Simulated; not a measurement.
# In2Lu6N2, a composed functional: a self-consistent calculation at fixed positions

Program: an electronic-structure code (development build), plane waves with its own PAW datasets. The cell is strained, with displaced atoms. It was generated, and needn't be a real material.

## Input

Lengths are in Å, energies in eV and positions fractional. Keys for the starting density, mixing and convergence are left out.

```yaml
crystal:
  lattice:
    - [4.730097, 0.041822, -4.623302]
    - [0.09354, 4.562374, 0.051719]
    - [4.824801, 0.145259, 4.718006]
  atoms:
    - { symbol: In, position: [0.976735, 0.989443, 2.4e-05] }
    - { symbol: In, position: [0.482638, 0.030834, 0.499547] }
    - { symbol: Lu, position: [0.297008, 0.469652, 0.226938] }
    - { symbol: Lu, position: [0.753191, 0.471756, 0.75856] }
    - { symbol: Lu, position: [0.275632, 0.52365, 0.739972] }
    - { symbol: Lu, position: [0.773893, 0.501463, 0.208908] }
    - { symbol: Lu, position: [0.985958, 0.988112, 0.537341] }
    - { symbol: Lu, position: [0.517173, 0.952297, 0.006691] }
    - { symbol: "N", position: [0.009314, 0.49398, 0.496883] }
    - { symbol: "N", position: [0.510926, 0.495688, 0.001019] }
kpoints:
  mp_grid: { grid: [3, 4, 3], shift: [0.0, 0.5, 0.0] }
magnetization:
  spin_polarized: false
scf:
  occupations: { method: fermi_dirac }
  lower_state_search: "off"
hamiltonian:
  pseudopotentials: { kind: paw }
  xc: { exchange: rpw86, correlation: vwn5 }
basis:
  ecutwfc: 420
```

## Result

- Free energy: -101519.0267 eV per cell, -10151.9027 eV per atom (its zero depends on the PAW datasets)
- Energy extrapolated to zero smearing: -101518.9532 eV per cell
- Valence electrons: 186
- k-points at the start of the run: 18
- Spin: not polarised

Electrons near each atom are the smooth valence density's integral over a sphere (radii in Å: In 1.40, Lu 1.40, N 1.02). The spheres may overlap, only waves up to 11 Å⁻¹ are summed, and the values aren't ionic charges.

| Atom | Electrons |
|---|---|
| In 1 | 11.74 |
| In 2 | 11.70 |
| Lu 3 | 23.18 |
| Lu 4 | 23.14 |
| Lu 5 | 23.01 |
| Lu 6 | 23.08 |
| Lu 7 | 23.05 |
| Lu 8 | 23.27 |
| N 9 | 4.90 |
| N 10 | 5.19 |

Long-wave Fourier components of the smooth valence density, as its integral over the cell times exp(-iG·r), in electrons:

| h k l | d, Å | Re | Im |
|---|---|---|---|
| 0 0 1 | 6.742 | 9.53 | 5.11 |
| 1 0 0 | 6.612 | -6.43 | 5.97 |
| 1 0 1 | 4.774 | -29.9 | 14.4 |
| 1 0 -1 | 4.669 | -28.8 | 2.68 |
| 0 1 0 | 4.559 | -30.2 | 1.81 |
| 0 1 1 | 3.856 | -10.7 | 9.15 |
| 1 1 0 | 3.775 | 7.75 | 1.48 |
| 1 -1 0 | 3.732 | 4.65 | 4.25 |
| 0 1 -1 | 3.702 | -4.54 | 2.67 |
| 0 0 2 | 3.371 | -10.8 | -24.3 |
| 1 1 1 | 3.364 | -11.6 | 4.74 |
| 2 0 0 | 3.306 | -8.58 | 24.4 |
| 1 -1 -1 | 3.298 | -8.66 | 9.27 |
| 1 -1 1 | 3.233 | -11.8 | 0.70 |

This state isn't known to be the ground state.
